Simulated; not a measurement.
# Th2Pd2, PBEsol: a self-consistent calculation at fixed positions

Program: an electronic-structure code (development build), plane waves with its own PAW datasets. The cell is a known structure type with other elements put in, at an estimated volume. It was generated, and needn't be a real material.

## Input

Lengths are in Å, energies in eV and positions fractional. Keys for the starting density, mixing and convergence are left out.

```yaml
crystal:
  lattice:
    - [3.82455647, 0.0, 0.0]
    - [1.91227824, -5.40003637, 0.0]
    - [0.0, 0.0, -4.65580406]
  atoms:
    - { symbol: Th, position: [0.14, 0.72, 0.75] }
    - { symbol: Th, position: [0.86, 0.28, 0.25] }
    - { symbol: Pd, position: [0.415, 0.17, 0.75] }
    - { symbol: Pd, position: [0.585, 0.83, 0.25] }
kpoints:
  mp_grid: { grid: [5, 4, 4], shift: [0.0, 0.0, 0.0] }
magnetization:
  spin_polarized: false
scf:
  occupations: { method: tetrahedron }
  lower_state_search: "off"
hamiltonian:
  pseudopotentials: { kind: paw }
  xc: pbesol
basis:
  ecutwfc: 420
```

## Result

- Free energy: -39928.3919 eV per cell, -9982.0980 eV per atom (its zero depends on the PAW datasets)
- Valence electrons: 60
- k-points at the start of the run: 33
- Spin: not polarised

Electrons near each atom are the smooth valence density's integral over a sphere (radii in Å: Th 1.40, Pd 1.40). The spheres may overlap, only waves up to 11 Å⁻¹ are summed, and the values aren't ionic charges.

| Atom | Electrons |
|---|---|
| Th 1 | 8.55 |
| Th 2 | 8.55 |
| Pd 3 | 17.43 |
| Pd 4 | 17.43 |

Long-wave Fourier components of the smooth valence density, as the integral over the cell of the density times exp(-iG·r), in electrons:

| h k l | d, Å | Re | Im |
|---|---|---|---|
| 0 1 0 | 5.400 | 12.0 | 0.00 |
| 1 0 0 | 3.605 | -16.1 | 0.00 |
| 1 1 0 | 3.605 | -16.1 | 0.00 |
| 0 1 1 | 3.526 | 12.9 | 0.00 |
| 0 1 -1 | 3.526 | -12.9 | 0.00 |
| 1 0 1 | 2.850 | 16.5 | 0.00 |
| 1 0 -1 | 2.850 | -16.5 | 0.00 |
| 1 1 1 | 2.850 | -16.6 | 0.00 |
| 1 1 -1 | 2.850 | 16.6 | 0.00 |
| 0 2 0 | 2.700 | -17.0 | 0.00 |
| 1 2 0 | 2.621 | -4.15 | 0.00 |
| 1 -1 0 | 2.621 | -4.15 | 0.00 |
| 0 2 1 | 2.336 | 16.6 | 0.00 |
| 0 2 -1 | 2.336 | -16.6 | 0.00 |

This state isn't known to be the ground state.
